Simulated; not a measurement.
# Co2O6SrPr, r2SCAN: a self-consistent calculation at fixed positions

Program: an electronic-structure code (development build), plane waves with its own PAW datasets. The cell is a known structure type with other elements put in, at an estimated volume. It was generated, and needn't be a real material.

## Input

Lengths are in Å, energies in eV and positions fractional. Keys for the starting density, mixing and convergence are left out.

```yaml
crystal:
  lattice:
    - [3.867222, 0.0, 0.0]
    - [0.0, 3.867222, 0.0]
    - [0.0, 0.0, 7.55158]
  atoms:
    - { symbol: Co, position: [0.5, 0.5, 0.25] }
    - { symbol: Co, position: [0.5, 0.5, 0.75] }
    - { symbol: O, position: [0.5, 0.0, 0.2217] }
    - { symbol: O, position: [0.0, 0.5, 0.2217] }
    - { symbol: O, position: [0.5, 0.0, 0.7783] }
    - { symbol: O, position: [0.0, 0.5, 0.7783] }
    - { symbol: Sr, position: [0.0, 0.0, 0.0] }
    - { symbol: Pr, position: [0.0, 0.0, 0.5] }
    - { symbol: O, position: [0.5, 0.5, 0.0] }
    - { symbol: O, position: [0.5, 0.5, 0.5] }
kpoints:
  mp_grid: { grid: [5, 5, 3], shift: [0.5, 0.5, 0.5] }
magnetization:
  spin_polarized: false
scf:
  occupations: { method: cold, width: 0.0244 }
hamiltonian:
  pseudopotentials: { kind: paw }
  xc: r2scan
basis:
  ecutwfc: 500
```

## Result

- Free energy: -24181.2744 eV per cell, -2418.1274 eV per atom (its zero depends on the PAW datasets)
- Energy extrapolated to zero smearing: -24181.2740 eV per cell
- Valence electrons: 93
- k-points at the start of the run: 38 (the crystal's symmetry wasn't imposed)
- Spin: not polarised

Electrons near each atom are the smooth valence density's integral over a sphere (radii in Å: Co 1.39, O 0.95, Sr 1.40, Pr 1.40). The spheres may overlap, only waves up to 11 Å⁻¹ are summed, and the values aren't ionic charges.

| Atom | Electrons |
|---|---|
| Co 1 | 17.67 |
| Co 2 | 17.67 |
| O 3 | 5.67 |
| O 4 | 5.67 |
| O 5 | 5.67 |
| O 6 | 5.67 |
| Sr 7 | 8.12 |
| Pr 8 | 10.11 |
| O 9 | 5.70 |
| O 10 | 5.73 |

Long-wave Fourier components of the smooth valence density, as the integral over the cell of the density times exp(-iG·r), in electrons:

| h k l | d, Å | Re | Im |
|---|---|---|---|
| 0 0 1 | 7.552 | 1.84 | 0.00 |
| 0 1 0 | 3.867 | -24.3 | 0.00 |
| 1 0 0 | 3.867 | -24.3 | 0.00 |
| 0 0 2 | 3.776 | -23.0 | 0.00 |
| 0 1 1 | 3.442 | -1.08 | 0.00 |
| 0 1 -1 | 3.442 | -1.08 | 0.00 |
| 1 0 1 | 3.442 | -1.09 | 0.00 |
| 1 0 -1 | 3.442 | -1.09 | 0.00 |
| 1 1 0 | 2.735 | 24.1 | 0.00 |
| 1 -1 0 | 2.735 | 24.1 | 0.00 |
| 0 1 2 | 2.702 | 23.9 | 0.00 |
| 0 1 -2 | 2.702 | 23.9 | 0.00 |
| 1 0 2 | 2.702 | 23.9 | 0.00 |
| 1 0 -2 | 2.702 | 23.9 | 0.00 |

This state isn't known to be the ground state. Spin polarisation was switched off, and a magnetic state may lie much lower.
